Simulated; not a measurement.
# Ru8As8Ca4Ni, r2SCAN: a self-consistent calculation at fixed positions

Program: an electronic-structure code (development build), plane waves with its own PAW datasets. The cell is a crystal's, with a point defect. It was generated, and needn't be a real material.

## Input

Lengths are in Å, energies in eV and positions fractional. Keys for the starting density, mixing and convergence are left out.

```yaml
crystal:
  lattice:
    - [6.045989, 3.428719, 0.145057]
    - [-1.967814, 3.346419, -0.028421]
    - [4.377552, 0.11491, 16.755042]
  atoms:
    - { symbol: Ru, position: [0.101084, 0.571338, 0.161195] }
    - { symbol: Ru, position: [0.544292, 0.113366, 0.174772] }
    - { symbol: Ru, position: [0.45438, 0.817117, 0.660062] }
    - { symbol: Ru, position: [0.989317, 0.424681, 0.683614] }
    - { symbol: Ru, position: [0.978158, 0.667816, 0.348957] }
    - { symbol: Ru, position: [0.510081, 0.179805, 0.337351] }
    - { symbol: Ru, position: [0.432424, 0.920507, 0.826553] }
    - { symbol: Ru, position: [0.896653, 0.33887, 0.833317] }
    - { symbol: As, position: [0.339929, 0.285895, 0.604286] }
    - { symbol: As, position: [0.894429, 0.722602, 0.60314] }
    - { symbol: As, position: [0.2684, 0.041264, 0.108516] }
    - { symbol: As, position: [0.796635, 0.520166, 0.101636] }
    - { symbol: As, position: [0.201231, 0.462001, 0.899646] }
    - { symbol: As, position: [0.770446, 0.909442, 0.887304] }
    - { symbol: As, position: [0.122131, 0.191241, 0.378817] }
    - { symbol: As, position: [0.646427, 0.795185, 0.395268] }
    - { symbol: Ca, position: [0.984788, 0.989939, 0.000309] }
    - { symbol: Ca, position: [0.49896, 0.504077, 0.012137] }
    - { symbol: Ca, position: [0.26309, 0.823974, 0.496796] }
    - { symbol: Ca, position: [0.769111, 0.272025, 0.484096] }
    - { symbol: Ni, position: [0.143302, 0.158859, 0.257033] }
kpoints:
  mp_grid: { grid: [3, 5, 1], shift: [0.5, 0.5, 0.5] }
magnetization:
  spin_polarized: false
scf:
  occupations: { method: fermi_dirac }
  lower_state_search: "off"
hamiltonian:
  pseudopotentials: { kind: paw }
  xc: r2scan
basis:
  ecutwfc: 500
```

## Result

- Free energy: -99171.5705 eV per cell, -4722.4557 eV per atom (its zero depends on the PAW datasets)
- Energy extrapolated to zero smearing: -99171.3098 eV per cell
- Valence electrons: 306
- k-points at the start of the run: 8
- Spin: not polarised

Electrons near each atom are the smooth valence density's integral over a sphere (radii in Å: Ru 1.40, As 1.40, Ca 1.40, Ni 1.38). The spheres may overlap, only waves up to 11 Å⁻¹ are summed, and the values aren't ionic charges.

| Atom | Electrons |
|---|---|
| Ru 1 | 15.23 |
| Ru 2 | 14.87 |
| Ru 3 | 14.95 |
| Ru 4 | 15.15 |
| Ru 5 | 15.50 |
| Ru 6 | 15.05 |
| Ru 7 | 14.72 |
| Ru 8 | 15.40 |
| As 9 | 14.45 |
| As 10 | 14.36 |
| As 11 | 14.65 |
| As 12 | 14.20 |
| As 13 | 14.10 |
| As 14 | 14.71 |
| As 15 | 14.91 |
| As 16 | 14.68 |
| Ca 17 | 8.67 |
| Ca 18 | 8.50 |
| Ca 19 | 8.60 |
| Ca 20 | 8.66 |
| Ni 21 | 18.03 |

Long-wave Fourier components of the smooth valence density, as its integral over the cell times exp(-iG·r), in electrons:

| h k l | d, Å | Re | Im |
|---|---|---|---|
| 0 0 1 | 16.656 | -1.68 | -19.2 |
| 0 0 2 | 8.328 | -15.4 | 5.38 |
| 1 0 1 | 6.857 | -10.6 | -3.59 |
| 1 0 0 | 6.742 | 20.6 | -16.2 |
| 1 0 2 | 6.003 | -23.6 | 21.5 |
| 1 0 -1 | 5.780 | 15.8 | 5.36 |
| 0 0 3 | 5.552 | 3.38 | 4.79 |
| 1 0 3 | 4.912 | 25.2 | 3.98 |
| 1 0 -2 | 4.710 | 11.6 | 7.82 |
| 0 0 4 | 4.164 | -90.0 | -4.24 |
| 1 0 4 | 4.005 | 2.45 | -6.60 |
| 0 1 -1 | 3.861 | 16.8 | 10.9 |
| 1 0 -3 | 3.851 | -13.4 | -10.6 |
| 0 1 0 | 3.849 | 7.19 | -12.1 |

This state isn't known to be the ground state.
